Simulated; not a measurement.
# Sr2Si2Ce, a composed functional: a self-consistent calculation at fixed positions

Program: an electronic-structure code (development build), plane waves with its own PAW datasets. The cell is a known structure type with other elements put in, at an estimated volume. It was generated, and needn't be a real material.

## Input

Lengths are in Å, energies in eV and positions fractional. Keys for the starting density, mixing and convergence are left out.

```yaml
crystal:
  lattice:
    - [0.0, 4.690837, 0.0]
    - [4.690837, 0.0, 0.0]
    - [2.345419, 2.345419, -5.5518]
  atoms:
    - { symbol: Sr, position: [0.75, 0.25, 0.5] }
    - { symbol: Sr, position: [0.25, 0.75, 0.5] }
    - { symbol: Si, position: [0.39, 0.39, 0.22] }
    - { symbol: Si, position: [0.61, 0.61, 0.78] }
    - { symbol: Ce, position: [0.0, 0.0, 0.0] }
kpoints:
  mp_grid: { grid: [4, 4, 3], shift: [0.5, 0.5, 0.0] }
magnetization:
  spin_polarized: false
scf:
  occupations: { method: fermi_dirac, width: 0.0524 }
  lower_state_search: standard
hamiltonian:
  pseudopotentials: { kind: paw }
  xc: { exchange: r2scan, correlation: pbesol }
basis:
  ecutwfc: 500
```

## Result

- Free energy: -15005.0821 eV per cell, -3001.0164 eV per atom (its zero depends on the PAW datasets)
- Energy extrapolated to zero smearing: -15005.0474 eV per cell
- Valence electrons: 40
- k-points at the start of the run: 16
- Spin: not polarised

Electrons near each atom are the smooth valence density's integral over a sphere (radii in Å: Sr 1.40, Si 1.40, Ce 1.40). The spheres may overlap, only waves up to 11 Å⁻¹ are summed, and the values aren't ionic charges.

| Atom | Electrons |
|---|---|
| Sr 1 | 8.36 |
| Sr 2 | 8.36 |
| Si 3 | 3.47 |
| Si 4 | 3.47 |
| Ce 5 | 9.27 |

Long-wave Fourier components of the smooth valence density, as its integral over the cell times exp(-iG·r), in electrons:

| h k l | d, Å | Re | Im |
|---|---|---|---|
| 0 0 1 | 5.552 | -5.58 | 0.00 |
| 0 1 0 | 4.321 | 3.64 | 0.00 |
| 0 1 1 | 4.321 | 3.65 | 0.00 |
| 1 0 0 | 4.321 | 3.64 | 0.00 |
| 1 0 1 | 4.321 | 3.65 | 0.00 |
| 1 1 1 | 3.317 | -2.10 | 0.00 |
| 1 -1 0 | 3.317 | -2.11 | 0.00 |
| 0 1 2 | 2.906 | 5.36 | 0.00 |
| 0 1 -1 | 2.906 | 5.36 | 0.00 |
| 1 0 2 | 2.906 | 5.36 | 0.00 |
| 1 0 -1 | 2.906 | 5.36 | 0.00 |
| 1 1 0 | 2.847 | 13.1 | 0.00 |
| 1 1 2 | 2.847 | 13.1 | 0.00 |
| 1 -1 1 | 2.847 | 13.1 | 0.00 |

This state isn't known to be the ground state.
